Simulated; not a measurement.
# HfSr2F6, a composed functional: a self-consistent calculation at fixed positions

Program: an electronic-structure code (development build), plane waves with its own PAW datasets. The cell is a known structure type with other elements put in, at an estimated volume. It was generated, and needn't be a real material.

## Input

Lengths are in Å, energies in eV and positions fractional. Keys for the starting density, mixing and convergence are left out.

```yaml
crystal:
  lattice:
    - [2.768309, 4.794848, 0.0]
    - [-2.768309, 4.794848, 0.0]
    - [0.0, 0.0, 5.169461]
  atoms:
    - { symbol: Hf, position: [0.0, 0.0, 0.0] }
    - { symbol: Sr, position: [0.3333, 0.3334, 0.5] }
    - { symbol: Sr, position: [0.6667, 0.6666, 0.5] }
    - { symbol: F, position: [0.0, 0.3278, 0.2554] }
    - { symbol: F, position: [0.6722, 0.0, 0.2554] }
    - { symbol: F, position: [0.3278, 0.6722, 0.2554] }
    - { symbol: F, position: [0.6722, 0.3278, 0.7446] }
    - { symbol: F, position: [0.3278, 0.0, 0.7446] }
    - { symbol: F, position: [0.0, 0.6722, 0.7446] }
kpoints:
  mp_grid: { grid: [4, 4, 4], shift: [0.0, 0.0, 0.5] }
magnetization:
  spin_polarized: false
scf:
  occupations: { method: fermi_dirac }
  lower_state_search: "off"
hamiltonian:
  pseudopotentials: { kind: paw }
  xc: { exchange: rpw86, correlation: pbe }
basis:
  ecutwfc: 420
```

## Result

- Free energy: -27857.7231 eV per cell, -3095.3026 eV per atom (its zero depends on the PAW datasets)
- Energy extrapolated to zero smearing: -27857.5660 eV per cell
- Valence electrons: 88
- k-points at the start of the run: 20
- Spin: not polarised

Electrons near each atom are the smooth valence density's integral over a sphere (radii in Å: Hf 1.40, Sr 1.40, F 0.96). The spheres may overlap, only waves up to 11 Å⁻¹ are summed, and the values aren't ionic charges.

| Atom | Electrons |
|---|---|
| Hf 1 | 23.91 |
| Sr 2 | 8.41 |
| Sr 3 | 8.41 |
| F 4 | 6.76 |
| F 5 | 6.76 |
| F 6 | 6.76 |
| F 7 | 6.76 |
| F 8 | 6.76 |
| F 9 | 6.76 |

Long-wave Fourier components of the smooth valence density, as its integral over the cell times exp(-iG·r), in electrons:

| h k l | d, Å | Re | Im |
|---|---|---|---|
| 0 0 1 | 5.170 | 6.18 | 0.00 |
| 0 1 0 | 4.795 | 15.3 | 0.00 |
| 1 0 0 | 4.795 | 15.4 | 0.00 |
| 1 1 0 | 4.795 | 15.4 | 0.00 |
| 0 1 1 | 3.515 | 24.5 | 0.00 |
| 0 1 -1 | 3.515 | 24.5 | 0.00 |
| 1 0 1 | 3.515 | 24.5 | 0.00 |
| 1 0 -1 | 3.515 | 24.5 | 0.00 |
| 1 1 1 | 3.515 | 24.5 | 0.00 |
| 1 1 -1 | 3.515 | 24.5 | 0.00 |
| 1 2 0 | 2.768 | 9.23 | 0.00 |
| 1 -1 0 | 2.768 | 9.23 | 0.00 |
| 2 1 0 | 2.768 | 9.23 | 0.00 |
| 0 0 2 | 2.585 | -6.67 | 0.00 |

This state isn't known to be the ground state.
